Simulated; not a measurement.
# N2CeSr, B3LYP: a self-consistent calculation at fixed positions

Program: an electronic-structure code (development build), plane waves with its own PAW datasets. The cell is strained, with displaced atoms. It was generated, and needn't be a real material.

## Input

Lengths are in Å, energies in eV and positions fractional. Keys for the starting density, mixing and convergence are left out.

```yaml
crystal:
  lattice:
    - [1.773437, 3.076976, 0.00079]
    - [-1.781392, 3.081569, 0.000497]
    - [-1.778256, 1.029946, 5.862618]
  atoms:
    - { symbol: "N", position: [0.305431, 0.484395, 0.725241] }
    - { symbol: "N", position: [0.769186, 0.409814, 0.288221] }
    - { symbol: Ce, position: [0.438175, 0.053262, 0.496503], spin: 1.0 }
    - { symbol: Sr, position: [0.968512, 0.015025, 0.984172] }
kpoints:
  mp_grid: { grid: [4, 4, 2], shift: [0, 0, 0] }
magnetization:
  spin_polarized: true
scf:
  occupations: { method: fermi_dirac }
hamiltonian:
  pseudopotentials: { kind: paw }
  xc: b3lyp
basis:
  ecutwfc: 420
```

## Result

The hybrid ran on the mesh above. Its free energy and density were then corrected to a 6×6×3 mesh, by adding the change that a BLYP run showed between the two meshes.

- Free energy: -10921.5225 eV per cell, -2730.3806 eV per atom (its zero depends on the PAW datasets)
- Valence electrons: 32
- k-points at the start of the run: 20
- Spin: collinear, with every site's spin moment under 0.01 μB

Electrons near each atom are the smooth valence density's integral over a sphere (radii in Å: N 1.02, Ce 1.40, Sr 1.40). The spheres may overlap, only waves up to 11 Å⁻¹ are summed, and the values aren't ionic charges.

| Atom | Electrons |
|---|---|
| N 1 | 4.92 |
| N 2 | 4.91 |
| Ce 3 | 9.54 |
| Sr 4 | 8.25 |

Long-wave Fourier components of the smooth valence density, as its integral over the cell times exp(-iG·r), in electrons:

| h k l | d, Å | Re | Im |
|---|---|---|---|
| 0 0 1 | 5.862 | -3.09 | 0.66 |
| 0 1 1 | 3.036 | 0.14 | 1.38 |
| 1 1 0 | 3.033 | 2.67 | 0.51 |
| 1 0 0 | 3.030 | -0.39 | -0.66 |
| 0 0 2 | 2.931 | 2.32 | 1.63 |
| 0 1 0 | 2.909 | 2.11 | -4.08 |
| 1 1 1 | 2.907 | 1.81 | 0.84 |
| 1 0 -1 | 2.903 | 1.94 | 3.27 |
| 0 1 2 | 2.524 | 12.5 | 0.98 |
| 1 1 -1 | 2.522 | 12.0 | 0.85 |
| 1 0 1 | 2.521 | 12.2 | 0.61 |
| 0 1 -1 | 2.318 | 2.87 | 1.12 |
| 1 1 2 | 2.317 | 0.84 | 0.69 |
| 1 0 -2 | 2.315 | 3.42 | -1.24 |

This state isn't known to be the ground state. A hybrid can settle in a wrong state on a partly filled d or f shell, so these values are doubtful.
